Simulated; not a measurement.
# Sn4Ca2Be4, a composed functional: a self-consistent calculation at fixed positions

Program: an electronic-structure code (development build), plane waves with its own PAW datasets. The cell is a known structure type with other elements put in, then strained and with its atoms displaced. It was generated, and needn't be a real material.

## Input

Lengths are in Å, energies in eV and positions fractional. Keys for the starting density, mixing and convergence are left out.

```yaml
crystal:
  lattice:
    - [4.31194, -0.005837, 0.008258]
    - [-0.005837, 4.232392, -0.041282]
    - [0.020378, -0.10187, 10.649163]
  atoms:
    - { symbol: Sn, position: [0.286336, 0.246261, 0.385713] }
    - { symbol: Sn, position: [0.681047, 0.734167, 0.618129] }
    - { symbol: Ca, position: [0.253755, 0.250801, 0.755526] }
    - { symbol: Ca, position: [0.794258, 0.754809, 0.240558] }
    - { symbol: Be, position: [0.244054, 0.248258, 0.080854] }
    - { symbol: Be, position: [0.748525, 0.767037, 0.885057] }
    - { symbol: Sn, position: [0.770092, 0.246579, 0.99065] }
    - { symbol: Sn, position: [0.220967, 0.763829, 0.982467] }
    - { symbol: Be, position: [0.78497, 0.269727, 0.503745] }
    - { symbol: Be, position: [0.260657, 0.808098, 0.516784] }
kpoints:
  mp_grid: { grid: [4, 4, 2], shift: [0.5, 0.5, 0.5] }
magnetization:
  spin_polarized: false
scf:
  occupations: { method: methfessel_paxton, width: 0.1241 }
  lower_state_search: "off"
hamiltonian:
  pseudopotentials: { kind: paw }
  xc: { exchange: { rpw86: 0.76, rpbe: 0.24 }, correlation: lyp }
basis:
  ecutwfc: 420
```

## Result

- Free energy: -28279.9006 eV per cell, -2827.9901 eV per atom (its zero depends on the PAW datasets)
- Energy extrapolated to zero smearing: -28279.9000 eV per cell
- Valence electrons: 84
- k-points at the start of the run: 16
- Spin: not polarised

Electrons near each atom are the smooth valence density's integral over a sphere (radii in Å: Sn 1.40, Ca 1.40, Be 1.31). The spheres may overlap, only waves up to 11 Å⁻¹ are summed, and the values aren't ionic charges.

| Atom | Electrons |
|---|---|
| Sn 1 | 12.47 |
| Sn 2 | 12.60 |
| Ca 3 | 8.49 |
| Ca 4 | 8.41 |
| Be 5 | 2.19 |
| Be 6 | 2.18 |
| Sn 7 | 12.68 |
| Sn 8 | 12.69 |
| Be 9 | 1.88 |
| Be 10 | 2.04 |

Long-wave Fourier components of the smooth valence density, as its integral over the cell times exp(-iG·r), in electrons:

| h k l | d, Å | Re | Im |
|---|---|---|---|
| 0 0 1 | 10.648 | 6.84 | 3.06 |
| 0 0 2 | 5.324 | 13.0 | 3.27 |
| 1 0 0 | 4.312 | -1.59 | -0.95 |
| 0 1 0 | 4.232 | 0.91 | -0.19 |
| 1 0 1 | 4.002 | 7.94 | -2.38 |
| 1 0 -1 | 3.991 | 7.89 | 4.00 |
| 0 1 -1 | 3.959 | 3.19 | 1.04 |
| 0 1 1 | 3.907 | -0.17 | -0.64 |
| 0 0 3 | 3.549 | 25.0 | 4.35 |
| 1 0 2 | 3.357 | 17.9 | 1.69 |
| 1 0 -2 | 3.345 | -16.4 | -2.28 |
| 0 1 -2 | 3.344 | -15.7 | -2.24 |
| 0 1 2 | 3.282 | 17.4 | 0.33 |
| 1 -1 0 | 3.024 | 10.6 | -1.88 |

This state isn't known to be the ground state.
